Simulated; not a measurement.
# Ho4Mo2Ge4C2, r2SCAN: a self-consistent calculation at fixed positions

Program: an electronic-structure code (development build), plane waves with its own PAW datasets. The cell is a known structure type with other elements put in, then strained and with its atoms displaced. It was generated, and needn't be a real material.

## Input

Lengths are in Å, energies in eV and positions fractional. Keys for the starting density, mixing and convergence are left out.

```yaml
crystal:
  lattice:
    - [6.911118, -0.000572, 0.013457]
    - [-0.000572, 6.889238, 0.013978]
    - [0.008085, 0.008398, 4.146154]
  atoms:
    - { symbol: Ho, position: [0.181183, 0.68797, 0.504542] }
    - { symbol: Ho, position: [0.312159, 0.168123, 0.497937] }
    - { symbol: Ho, position: [0.821499, 0.339011, 0.481903] }
    - { symbol: Ho, position: [0.667619, 0.827504, 0.493224] }
    - { symbol: Mo, position: [0.981034, 0.009113, 0.012076] }
    - { symbol: Mo, position: [0.49651, 0.511523, 0.011002] }
    - { symbol: Ge, position: [0.36711, 0.851934, 0.004607] }
    - { symbol: Ge, position: [0.124796, 0.362339, 0.962434] }
    - { symbol: Ge, position: [0.62488, 0.139087, 0.99425] }
    - { symbol: Ge, position: [0.869714, 0.631872, 0.9997] }
    - { symbol: C, position: [0.992144, 0.006408, 0.468624] }
    - { symbol: C, position: [0.50137, 0.502727, 0.499503] }
kpoints:
  mp_grid: { grid: [3, 3, 4], shift: [0.0, 0.0, 0.0] }
magnetization:
  spin_polarized: false
scf:
  occupations: { method: fermi_dirac, width: 0.0293 }
hamiltonian:
  pseudopotentials: { kind: paw }
  xc: r2scan
basis:
  ecutwfc: 500
```

## Result

- Free energy: -72968.2251 eV per cell, -6080.6854 eV per atom (its zero depends on the PAW datasets)
- Energy extrapolated to zero smearing: -72968.1012 eV per cell
- Valence electrons: 176
- k-points at the start of the run: 19
- Spin: not polarised

Electrons near each atom are the smooth valence density's integral over a sphere (radii in Å: Ho 1.40, Mo 1.40, Ge 1.40, C 1.06). The spheres may overlap, only waves up to 11 Å⁻¹ are summed, and the values aren't ionic charges.

| Atom | Electrons |
|---|---|
| Ho 1 | 19.11 |
| Ho 2 | 19.06 |
| Ho 3 | 19.06 |
| Ho 4 | 19.06 |
| Mo 5 | 12.98 |
| Mo 6 | 12.92 |
| Ge 7 | 13.38 |
| Ge 8 | 13.29 |
| Ge 9 | 13.25 |
| Ge 10 | 13.28 |
| C 11 | 3.92 |
| C 12 | 3.85 |

Long-wave Fourier components of the smooth valence density, as its integral over the cell times exp(-iG·r), in electrons:

| h k l | d, Å | Re | Im |
|---|---|---|---|
| 1 0 0 | 6.911 | -0.36 | 0.09 |
| 0 1 0 | 6.889 | -0.16 | 1.97 |
| 1 -1 0 | 4.880 | -8.14 | 1.74 |
| 1 1 0 | 4.879 | -5.41 | -5.25 |
| 0 0 1 | 4.146 | -5.87 | -1.64 |
| 1 0 1 | 3.562 | 3.97 | 2.78 |
| 0 1 1 | 3.559 | -0.48 | -2.72 |
| 1 0 -1 | 3.549 | -3.37 | 0.92 |
| 0 1 -1 | 3.546 | -2.41 | 0.97 |
| 2 0 0 | 3.455 | -15.9 | 0.64 |
| 0 2 0 | 3.445 | -17.5 | -0.49 |
| 1 1 1 | 3.168 | 3.14 | -0.68 |
| 1 -1 -1 | 3.160 | 6.20 | 3.91 |
| 1 -1 1 | 3.159 | 2.50 | 2.21 |

This state isn't known to be the ground state.
